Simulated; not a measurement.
# Zn2Ce2, PBE: a self-consistent calculation at fixed positions

Program: an electronic-structure code (development build), plane waves with its own PAW datasets. The cell is strained, with displaced atoms. It was generated, and needn't be a real material.

## Input

Lengths are in Å, energies in eV and positions fractional. Keys for the starting density, mixing and convergence are left out.

```yaml
crystal:
  lattice:
    - [7.404193, -0.005532, -0.009867]
    - [-0.002766, 3.699154, -0.00067]
    - [-0.004933, -0.00067, 3.69292]
  atoms:
    - { symbol: Zn, position: [0.297394, 0.558519, 0.480394] }
    - { symbol: Zn, position: [0.749958, 0.43447, 0.472829] }
    - { symbol: Ce, position: [0.017145, 0.959074, 0.008813] }
    - { symbol: Ce, position: [0.470925, 0.99419, 0.075162] }
kpoints:
  mp_grid: { grid: [3, 5, 5], shift: [0.5, 0.5, 0.5] }
magnetization:
  spin_polarized: false
scf:
  occupations: { method: fermi_dirac }
  lower_state_search: "off"
hamiltonian:
  pseudopotentials: { kind: paw }
  xc: pbe
basis:
  ecutwfc: 420
```

## Result

- Free energy: -19789.3045 eV per cell, -4947.3261 eV per atom (its zero depends on the PAW datasets)
- Energy extrapolated to zero smearing: -19789.0855 eV per cell
- Valence electrons: 48
- k-points at the start of the run: 38
- Spin: not polarised

Electrons near each atom are the smooth valence density's integral over a sphere (radii in Å: Zn 1.40, Ce 1.40). The spheres may overlap, only waves up to 11 Å⁻¹ are summed, and the values aren't ionic charges.

| Atom | Electrons |
|---|---|
| Zn 1 | 11.46 |
| Zn 2 | 11.14 |
| Ce 3 | 9.33 |
| Ce 4 | 9.44 |

Long-wave Fourier components of the smooth valence density, as its integral over the cell times exp(-iG·r), in electrons:

| h k l | d, Å | Re | Im |
|---|---|---|---|
| 1 0 0 | 7.404 | -3.21 | -2.44 |
| 2 0 0 | 3.702 | -5.43 | 6.21 |
| 0 1 0 | 3.699 | -5.27 | 1.43 |
| 0 0 1 | 3.693 | -6.99 | -5.96 |
| 1 -1 0 | 3.311 | -4.53 | -1.94 |
| 1 0 -1 | 3.308 | 3.24 | -4.18 |
| 1 1 0 | 3.307 | 9.17 | -1.55 |
| 1 0 1 | 3.301 | 3.18 | 0.66 |
| 2 -1 0 | 2.619 | 21.0 | -5.30 |
| 2 0 -1 | 2.618 | 19.2 | -4.40 |
| 2 1 0 | 2.615 | 18.1 | -1.77 |
| 0 1 -1 | 2.614 | 20.6 | 0.93 |
| 0 1 1 | 2.613 | 20.5 | 1.65 |
| 2 0 1 | 2.611 | 21.3 | -3.49 |

This state isn't known to be the ground state.
